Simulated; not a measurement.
# AlCl, Hartree-Fock: a self-consistent calculation at fixed positions

Program: an electronic-structure code (development build), plane waves with its own PAW datasets. The cell is a known structure type with other elements put in, at an estimated volume. It was generated, and needn't be a real material.

## Input

Lengths are in Å, energies in eV and positions fractional. Keys for the starting density, mixing and convergence are left out.

```yaml
crystal:
  lattice:
    - [0.0, 2.79936, 2.79936]
    - [2.79936, 0.0, 2.79936]
    - [2.79936, 2.79936, 0.0]
  atoms:
    - { symbol: Al, position: [0.0, 0.0, 0.0] }
    - { symbol: Cl, position: [0.5, 0.5, 0.5] }
kpoints:
  mp_grid: { grid: [3, 3, 3], shift: [0, 0, 0] }
magnetization:
  spin_polarized: false
scf:
  occupations: { method: fermi_dirac, width: 0.0364 }
hamiltonian:
  pseudopotentials: { kind: paw }
  xc: hf
basis:
  ecutwfc: 420
```

## Result

The hybrid ran on the mesh above. Its free energy and density were then corrected to a 6×6×6 mesh, by adding the change that a PBE run showed between the two meshes.

- Free energy: -1590.8278 eV per cell, -795.4139 eV per atom (its zero depends on the PAW datasets)
- Valence electrons: 10
- k-points at the start of the run: 4
- Spin: not polarised

Electrons near each atom are the smooth valence density's integral over a sphere (radii in Å: Al 1.40, Cl 1.28). The spheres may overlap, only waves up to 11 Å⁻¹ are summed, and the values aren't ionic charges.

| Atom | Electrons |
|---|---|
| Al 1 | 1.73 |
| Cl 2 | 6.35 |

Long-wave Fourier components of the smooth valence density, as its integral over the cell times exp(-iG·r), in electrons:

| h k l | d, Å | Re | Im |
|---|---|---|---|
| 0 1 0 | 3.232 | -3.26 | 0.00 |
| 1 0 0 | 3.232 | -3.26 | 0.00 |
| 0 0 1 | 3.232 | -3.26 | 0.00 |
| 1 1 1 | 3.232 | -3.26 | 0.00 |
| 0 1 1 | 2.799 | 3.61 | 0.00 |
| 1 0 1 | 2.799 | 3.61 | 0.00 |
| 1 1 0 | 2.799 | 3.61 | 0.00 |
| 1 -1 0 | 1.979 | 1.26 | 0.00 |
| 0 1 -1 | 1.979 | 1.26 | 0.00 |
| 1 0 -1 | 1.979 | 1.26 | 0.00 |
| 1 2 1 | 1.979 | 1.26 | 0.00 |
| 2 1 1 | 1.979 | 1.26 | 0.00 |
| 1 1 2 | 1.979 | 1.26 | 0.00 |
| 1 -1 1 | 1.688 | -0.68 | 0.00 |

This state isn't known to be the ground state.
